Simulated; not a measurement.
# K3BaSi2P4, PBE: a self-consistent calculation at fixed positions

Program: an electronic-structure code (development build), plane waves with its own PAW datasets. The cell is a crystal's, with a point defect. It was generated, and needn't be a real material.

## Input

Lengths are in Å, energies in eV and positions fractional. Keys for the starting density, mixing and convergence are left out.

```yaml
crystal:
  lattice:
    - [-0.001206, -0.078353, 5.82909]
    - [6.897913, -3.700646, 2.960352]
    - [6.862958, 3.632186, -2.963101]
  atoms:
    - { symbol: K, position: [0.34126, 0.046261, 0.654445] }
    - { symbol: Ba, position: [0.628991, 0.011228, 0.314425] }
    - { symbol: K, position: [0.141858, 0.660292, 0.062281] }
    - { symbol: K, position: [0.801101, 0.327368, 0.962538] }
    - { symbol: Si, position: [0.297332, 0.451409, 0.519877] }
    - { symbol: Si, position: [0.723921, 0.486759, 0.490155] }
    - { symbol: P, position: [0.338289, 0.759705, 0.434109] }
    - { symbol: P, position: [0.711797, 0.253667, 0.62499] }
    - { symbol: P, position: [0.174126, 0.46735, 0.718408] }
    - { symbol: P, position: [0.821078, 0.565882, 0.262444] }
kpoints:
  mp_grid: { grid: [4, 3, 3], shift: [0.0, 0.5, 0.0] }
magnetization:
  spin_polarized: false
scf:
  occupations: { method: fermi_dirac }
  lower_state_search: "off"
hamiltonian:
  pseudopotentials: { kind: paw }
  xc: pbe
basis:
  ecutwfc: 420
```

## Result

- Free energy: -14858.2045 eV per cell, -1485.8205 eV per atom (its zero depends on the PAW datasets)
- Energy extrapolated to zero smearing: -14858.1293 eV per cell
- Valence electrons: 65
- k-points at the start of the run: 19
- Spin: not polarised

Electrons near each atom are the smooth valence density's integral over a sphere (radii in Å: K 1.40, Ba 1.40, Si 1.40, P 1.39). The spheres may overlap, only waves up to 11 Å⁻¹ are summed, and the values aren't ionic charges.

| Atom | Electrons |
|---|---|
| K 1 | 7.86 |
| Ba 2 | 7.33 |
| K 3 | 7.86 |
| K 4 | 7.89 |
| Si 5 | 4.18 |
| Si 6 | 4.21 |
| P 7 | 4.49 |
| P 8 | 5.24 |
| P 9 | 4.68 |
| P 10 | 4.69 |

Long-wave Fourier components of the smooth valence density, as its integral over the cell times exp(-iG·r), in electrons:

| h k l | d, Å | Re | Im |
|---|---|---|---|
| 0 1 1 | 6.880 | 5.31 | 0.27 |
| 0 1 0 | 6.442 | -6.52 | -3.26 |
| 0 0 1 | 6.389 | -6.65 | -0.36 |
| 1 0 -1 | 5.367 | 4.50 | 3.64 |
| 1 1 0 | 5.365 | -0.27 | 1.24 |
| 1 1 -1 | 4.603 | 1.35 | 1.49 |
| 1 0 0 | 4.485 | -1.95 | 0.23 |
| 0 2 1 | 3.894 | -14.2 | -0.23 |
| 0 1 2 | 3.859 | -9.13 | 0.50 |
| 1 2 0 | 3.836 | -12.9 | -3.09 |
| 1 0 -2 | 3.815 | 14.3 | 1.39 |
| 1 -1 -1 | 3.769 | -8.82 | -1.71 |
| 1 1 1 | 3.746 | 10.2 | 3.06 |
| 0 1 -1 | 3.626 | -15.6 | 0.16 |

This state isn't known to be the ground state.
